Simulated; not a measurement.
# ReF6Rb2, a composed functional: a self-consistent calculation at fixed positions

Program: an electronic-structure code (development build), plane waves with its own PAW datasets. The cell is strained, with displaced atoms. It was generated, and needn't be a real material.

## Input

Lengths are in Å, energies in eV and positions fractional. Keys for the starting density, mixing and convergence are left out.

```yaml
crystal:
  lattice:
    - [2.858858, 4.782721, 0.091115]
    - [-2.984362, 4.855181, -0.107703]
    - [0.15652, -0.00754, 4.666714]
  atoms:
    - { symbol: Re, position: [0.988968, 0.009173, 0.977542] }
    - { symbol: F, position: [0.307936, 0.84144, 0.229266] }
    - { symbol: F, position: [0.856491, 0.301456, 0.21746] }
    - { symbol: F, position: [0.839582, 0.827206, 0.221986] }
    - { symbol: F, position: [0.157125, 0.147272, 0.79047] }
    - { symbol: F, position: [0.160872, 0.67303, 0.773713] }
    - { symbol: F, position: [0.690934, 0.168247, 0.79855] }
    - { symbol: Rb, position: [0.320442, 0.324323, 0.309974] }
    - { symbol: Rb, position: [0.668546, 0.677837, 0.699315] }
kpoints:
  mp_grid: { grid: [4, 4, 4], shift: [0.0, 0.5, 0.5] }
magnetization:
  spin_polarized: false
scf:
  occupations: { method: fermi_dirac }
  lower_state_search: "off"
hamiltonian:
  pseudopotentials: { kind: paw }
  xc: { exchange: { rpbe: 0.3, b88: 0.7 }, correlation: lda }
basis:
  ecutwfc: 420
```

## Result

- Free energy: -22544.2498 eV per cell, -2504.9166 eV per atom (its zero depends on the PAW datasets)
- Energy extrapolated to zero smearing: -22544.0571 eV per cell
- Valence electrons: 75
- k-points at the start of the run: 32
- Spin: not polarised

Electrons near each atom are the smooth valence density's integral over a sphere (radii in Å: Re 1.40, F 0.96, Rb 1.40). The spheres may overlap, only waves up to 11 Å⁻¹ are summed, and the values aren't ionic charges.

| Atom | Electrons |
|---|---|
| Re 1 | 15.62 |
| F 2 | 6.77 |
| F 3 | 6.88 |
| F 4 | 6.78 |
| F 5 | 6.94 |
| F 6 | 6.82 |
| F 7 | 6.91 |
| Rb 8 | 7.52 |
| Rb 9 | 7.52 |

Long-wave Fourier components of the smooth valence density, as its integral over the cell times exp(-iG·r), in electrons:

| h k l | d, Å | Re | Im |
|---|---|---|---|
| 0 1 0 | 5.046 | 14.3 | -0.50 |
| 1 0 0 | 4.934 | 15.3 | 0.20 |
| 1 1 0 | 4.818 | 13.1 | -0.57 |
| 0 0 1 | 4.659 | 14.5 | 1.24 |
| 0 1 -1 | 3.529 | 12.1 | -2.50 |
| 1 0 1 | 3.486 | 12.4 | 2.31 |
| 1 1 -1 | 3.353 | 13.7 | -2.33 |
| 1 1 1 | 3.346 | 11.2 | 2.22 |
| 0 1 1 | 3.326 | 12.8 | -1.12 |
| 1 0 -1 | 3.296 | 11.5 | 1.09 |
| 1 -1 0 | 2.916 | 5.59 | 1.64 |
| 1 2 0 | 2.844 | 5.05 | -3.72 |
| 2 1 0 | 2.784 | 4.98 | -0.04 |
| 1 -1 1 | 2.550 | 2.83 | 1.76 |

This state isn't known to be the ground state.
